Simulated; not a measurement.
# Na8Cl7, PBEsol: a self-consistent calculation at fixed positions

Program: an electronic-structure code (development build), plane waves with its own PAW datasets. The cell is a crystal's, with a point defect. It was generated, and needn't be a real material.

## Input

Lengths are in Å, energies in eV and positions fractional. Keys for the starting density, mixing and convergence are left out.

```yaml
crystal:
  lattice:
    - [0.0, 5.69024674, 5.69024674]
    - [5.69024674, 0.0, 5.69024674]
    - [5.69024674, 5.69024674, 0.0]
  atoms:
    - { symbol: Na, position: [0.0, 0.0, 0.0] }
    - { symbol: Na, position: [0.006594522, 0.006594522, 0.493405478], spin: 0.1667 }
    - { symbol: Na, position: [0.006594522, 0.493405478, 0.006594522], spin: 0.1667 }
    - { symbol: Na, position: [0.006594522, 0.493405478, 0.493405478], spin: 0.1667 }
    - { symbol: Na, position: [0.493405478, 0.006594522, 0.006594522], spin: 0.1667 }
    - { symbol: Na, position: [0.493405478, 0.006594522, 0.493405478], spin: 0.1667 }
    - { symbol: Na, position: [0.493405478, 0.493405478, 0.006594522], spin: 0.1667 }
    - { symbol: Na, position: [0.5, 0.5, 0.5] }
    - { symbol: Cl, position: [0.25, 0.25, 0.25] }
    - { symbol: Cl, position: [0.25, 0.25, 0.75] }
    - { symbol: Cl, position: [0.25, 0.75, 0.25] }
    - { symbol: Cl, position: [0.25, 0.75, 0.75] }
    - { symbol: Cl, position: [0.75, 0.25, 0.25] }
    - { symbol: Cl, position: [0.75, 0.25, 0.75] }
    - { symbol: Cl, position: [0.75, 0.75, 0.25] }
kpoints:
  mp_grid: { grid: [3, 3, 3], shift: [0.0, 0.0, 0.0] }
magnetization:
  spin_polarized: true
scf:
  occupations: { method: fermi_dirac }
hamiltonian:
  pseudopotentials: { kind: paw }
  xc: pbesol
basis:
  ecutwfc: 420
```

## Result

- Free energy: -19257.0613 eV per cell, -1283.8041 eV per atom (its zero depends on the PAW datasets)
- Energy extrapolated to zero smearing: -19257.0408 eV per cell
- Valence electrons: 121
- k-points at the start of the run: 4
- Spin: collinear
- Total spin moment of the cell: about 0.8 μB

Electrons near each atom are the smooth valence density's integral over a sphere (radii in Å: Na 1.40, Cl 1.28). The spheres may overlap, only waves up to 11 Å⁻¹ are summed, and the values aren't ionic charges. The spin moments are the program's own, from other spheres that don't overlap.

| Atom | Electrons | Spin moment, μB |
|---|---|---|
| Na 1 | 8.24 | 0.00 |
| Na 2 | 8.24 | 0.01 |
| Na 3 | 8.24 | 0.01 |
| Na 4 | 8.24 | 0.01 |
| Na 5 | 8.24 | 0.01 |
| Na 6 | 8.24 | 0.01 |
| Na 7 | 8.24 | 0.01 |
| Na 8 | 8.24 | 0.00 |
| Cl 9 | 6.24 | 0.00 |
| Cl 10 | 6.21 | 0.01 |
| Cl 11 | 6.21 | 0.01 |
| Cl 12 | 6.21 | 0.01 |
| Cl 13 | 6.21 | 0.01 |
| Cl 14 | 6.21 | 0.01 |
| Cl 15 | 6.21 | 0.01 |

Long-wave Fourier components of the smooth valence density, as its integral over the cell times exp(-iG·r), in electrons:

| h k l | d, Å | Re | Im |
|---|---|---|---|
| 0 0 1 | 6.571 | 0.00 | -8.10 |
| 0 1 0 | 6.571 | 0.00 | -8.10 |
| 1 0 0 | 6.571 | 0.00 | -8.10 |
| 1 1 1 | 6.571 | 0.00 | 8.10 |
| 0 1 1 | 5.690 | 5.80 | 0.00 |
| 1 0 1 | 5.690 | 5.80 | 0.00 |
| 1 1 0 | 5.690 | 5.80 | 0.00 |
| 0 1 -1 | 4.024 | -4.71 | 0.00 |
| 1 0 -1 | 4.024 | -4.71 | 0.00 |
| 1 1 2 | 4.024 | -4.71 | 0.00 |
| 1 -1 0 | 4.024 | -4.71 | 0.00 |
| 1 2 1 | 4.024 | -4.71 | 0.00 |
| 2 1 1 | 4.024 | -4.71 | 0.00 |
| 1 1 -1 | 3.431 | 0.00 | -3.58 |

This state isn't known to be the ground state.
